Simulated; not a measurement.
# MnN, r2SCAN: a self-consistent calculation at fixed positions

Program: an electronic-structure code (development build), plane waves with its own PAW datasets. The cell is a known structure type with other elements put in, at an estimated volume. It was generated, and needn't be a real material.

## Input

Lengths are in Å, energies in eV and positions fractional. Keys for the starting density, mixing and convergence are left out.

```yaml
crystal:
  lattice:
    - [0.0, 2.102732, 2.102732]
    - [2.102732, 0.0, 2.102732]
    - [2.102732, 2.102732, 0.0]
  atoms:
    - { symbol: Mn, position: [0.5, 0.5, 0.5] }
    - { symbol: "N", position: [0.0, 0.0, 0.0] }
kpoints:
  mp_grid: { grid: [7, 7, 7], shift: [0.0, 0.0, 0.0] }
magnetization:
  spin_polarized: false
scf:
  occupations: { method: fermi_dirac }
  lower_state_search: "off"
hamiltonian:
  pseudopotentials: { kind: paw }
  xc: r2scan
basis:
  ecutwfc: 500
```

## Result

- Free energy: -4288.1639 eV per cell, -2144.0819 eV per atom (its zero depends on the PAW datasets)
- Energy extrapolated to zero smearing: -4288.0973 eV per cell
- Valence electrons: 20
- k-points at the start of the run: 20
- Spin: not polarised

Electrons near each atom are the smooth valence density's integral over a sphere (radii in Å: Mn 1.40, N 1.02). The spheres may overlap, only waves up to 11 Å⁻¹ are summed, and the values aren't ionic charges.

| Atom | Electrons |
|---|---|
| Mn 1 | 14.91 |
| N 2 | 4.90 |

Long-wave Fourier components of the smooth valence density, as its integral over the cell times exp(-iG·r), in electrons:

| h k l | d, Å | Re | Im |
|---|---|---|---|
| 0 0 1 | 2.428 | -6.20 | 0.00 |
| 0 1 0 | 2.428 | -6.20 | 0.00 |
| 1 0 0 | 2.428 | -6.20 | 0.00 |
| 1 1 1 | 2.428 | -6.20 | 0.00 |
| 0 1 1 | 2.103 | 10.1 | 0.00 |
| 1 0 1 | 2.103 | 10.1 | 0.00 |
| 1 1 0 | 2.103 | 10.1 | 0.00 |
| 0 1 -1 | 1.487 | 6.12 | 0.00 |
| 1 0 -1 | 1.487 | 6.12 | 0.00 |
| 1 1 2 | 1.487 | 6.12 | 0.00 |
| 1 -1 0 | 1.487 | 6.12 | 0.00 |
| 1 2 1 | 1.487 | 6.12 | 0.00 |
| 2 1 1 | 1.487 | 6.12 | 0.00 |
| 0 1 2 | 1.268 | -3.29 | 0.00 |

This state isn't known to be the ground state.
